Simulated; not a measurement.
# Lu, r2SCAN: a self-consistent calculation at fixed positions

Program: an electronic-structure code (development build), plane waves with its own PAW datasets. The system is an isolated atom, molecule or cluster in a periodic box.

## Input

Lengths are in Å, energies in eV and positions fractional. Keys for the starting density, mixing and convergence are left out.

```yaml
crystal:
  lattice:
    - [8.71869, 0.0, 0.0]
    - [0.0, 11.371129, 0.0]
    - [0.0, 0.0, 10.749954]
  atoms:
    - { symbol: Lu, position: [0.976555, 0.868598, 0.00281] }
kpoints:
  mp_grid: { grid: [1, 1, 1], shift: [0.0, 0.0, 0.0] }
magnetization:
  spin_polarized: false
scf:
  occupations: { method: fermi_dirac, width: 0.0176 }
  lower_state_search: "off"
hamiltonian:
  pseudopotentials: { kind: paw }
  xc: r2scan
basis:
  ecutwfc: 500
```

## Result

- Free energy: -14738.8468 eV per cell, -14738.8468 eV per atom (its zero depends on the PAW datasets)
- Energy extrapolated to zero smearing: -14738.8342 eV per cell
- Valence electrons: 25
- k-points at the start of the run: 1
- Spin: not polarised

Electrons near each atom are the smooth valence density's integral over a sphere (radii in Å: Lu 1.40). The spheres may overlap, only waves up to 11 Å⁻¹ are summed, and the values aren't ionic charges.

| Atom | Electrons |
|---|---|
| Lu 1 | 22.68 |

Long-wave Fourier components of the smooth valence density, as its integral over the cell times exp(-iG·r), in electrons:

| h k l | d, Å | Re | Im |
|---|---|---|---|
| 0 1 0 | 11.371 | 16.4 | 17.7 |
| 0 0 1 | 10.750 | 23.9 | -0.42 |
| 1 0 0 | 8.719 | 23.1 | 3.43 |
| 0 1 1 | 7.812 | 16.0 | 16.8 |
| 0 1 -1 | 7.812 | 15.4 | 17.3 |
| 1 1 0 | 6.919 | 12.8 | 18.7 |
| 1 -1 0 | 6.919 | 17.7 | -14.2 |
| 1 0 1 | 6.771 | 22.3 | 2.91 |
| 1 0 -1 | 6.771 | 22.2 | 3.70 |
| 1 1 1 | 5.818 | 12.6 | 17.9 |
| 1 1 -1 | 5.818 | 12.0 | 18.3 |
| 1 -1 1 | 5.818 | 16.8 | -14.0 |
| 1 -1 -1 | 5.818 | 17.3 | -13.4 |
| 0 2 0 | 5.686 | -1.77 | 21.9 |

This state isn't known to be the ground state.
